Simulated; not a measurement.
# SbNaF6, PBE: a self-consistent calculation at fixed positions

Program: an electronic-structure code (development build), plane waves with its own PAW datasets. The cell is strained, with displaced atoms. It was generated, and needn't be a real material.

## Input

Lengths are in Å, energies in eV and positions fractional. Keys for the starting density, mixing and convergence are left out.

```yaml
crystal:
  lattice:
    - [0.113476, 3.830363, 4.130736]
    - [4.051758, 0.136421, 4.107791]
    - [4.173457, 3.929118, 0.014722]
  atoms:
    - { symbol: Sb, position: [0.015231, 0.961363, 0.006243] }
    - { symbol: Na, position: [0.509402, 0.572531, 0.458353] }
    - { symbol: F, position: [0.760535, 0.269474, 0.209417] }
    - { symbol: F, position: [0.275445, 0.777631, 0.201552] }
    - { symbol: F, position: [0.212693, 0.775375, 0.769548] }
    - { symbol: F, position: [0.774898, 0.232163, 0.785305] }
    - { symbol: F, position: [0.267903, 0.212144, 0.75122] }
    - { symbol: F, position: [0.769954, 0.768804, 0.243604] }
kpoints:
  mp_grid: { grid: [4, 4, 4], shift: [0.5, 0.5, 0.5] }
magnetization:
  spin_polarized: false
scf:
  occupations: { method: fermi_dirac, width: 0.1348 }
  lower_state_search: "off"
hamiltonian:
  pseudopotentials: { kind: paw }
  xc: pbe
basis:
  ecutwfc: 420
```

## Result

- Free energy: -12821.6778 eV per cell, -1602.7097 eV per atom (its zero depends on the PAW datasets)
- Energy extrapolated to zero smearing: -12821.6778 eV per cell
- Valence electrons: 66
- k-points at the start of the run: 32
- Spin: not polarised

Electrons near each atom are the smooth valence density's integral over a sphere (radii in Å: Sb 1.40, Na 1.40, F 0.96). The spheres may overlap, only waves up to 11 Å⁻¹ are summed, and the values aren't ionic charges.

| Atom | Electrons |
|---|---|
| Sb 1 | 15.15 |
| Na 2 | 9.01 |
| F 3 | 6.69 |
| F 4 | 6.85 |
| F 5 | 6.87 |
| F 6 | 6.84 |
| F 7 | 6.69 |
| F 8 | 6.83 |

Long-wave Fourier components of the smooth valence density, as its integral over the cell times exp(-iG·r), in electrons:

| h k l | d, Å | Re | Im |
|---|---|---|---|
| 1 1 1 | 4.708 | 8.03 | 2.61 |
| 0 0 1 | 4.684 | 9.85 | -2.05 |
| 1 0 0 | 4.525 | 5.35 | -0.42 |
| 0 1 0 | 4.490 | 8.17 | 5.76 |
| 1 1 0 | 4.112 | 28.9 | -4.41 |
| 0 1 1 | 4.050 | 29.8 | 2.65 |
| 1 0 1 | 3.806 | 29.6 | 2.06 |
| 1 0 -1 | 2.889 | 3.98 | -3.34 |
| 1 2 1 | 2.882 | 2.67 | -2.06 |
| 1 1 2 | 2.860 | 5.23 | 0.64 |
| 2 1 1 | 2.807 | 4.53 | 3.94 |
| 0 1 -1 | 2.780 | 2.94 | -3.87 |
| 1 -1 0 | 2.695 | 3.35 | -2.96 |
| 2 2 1 | 2.477 | -1.42 | 6.59 |

This state isn't known to be the ground state.
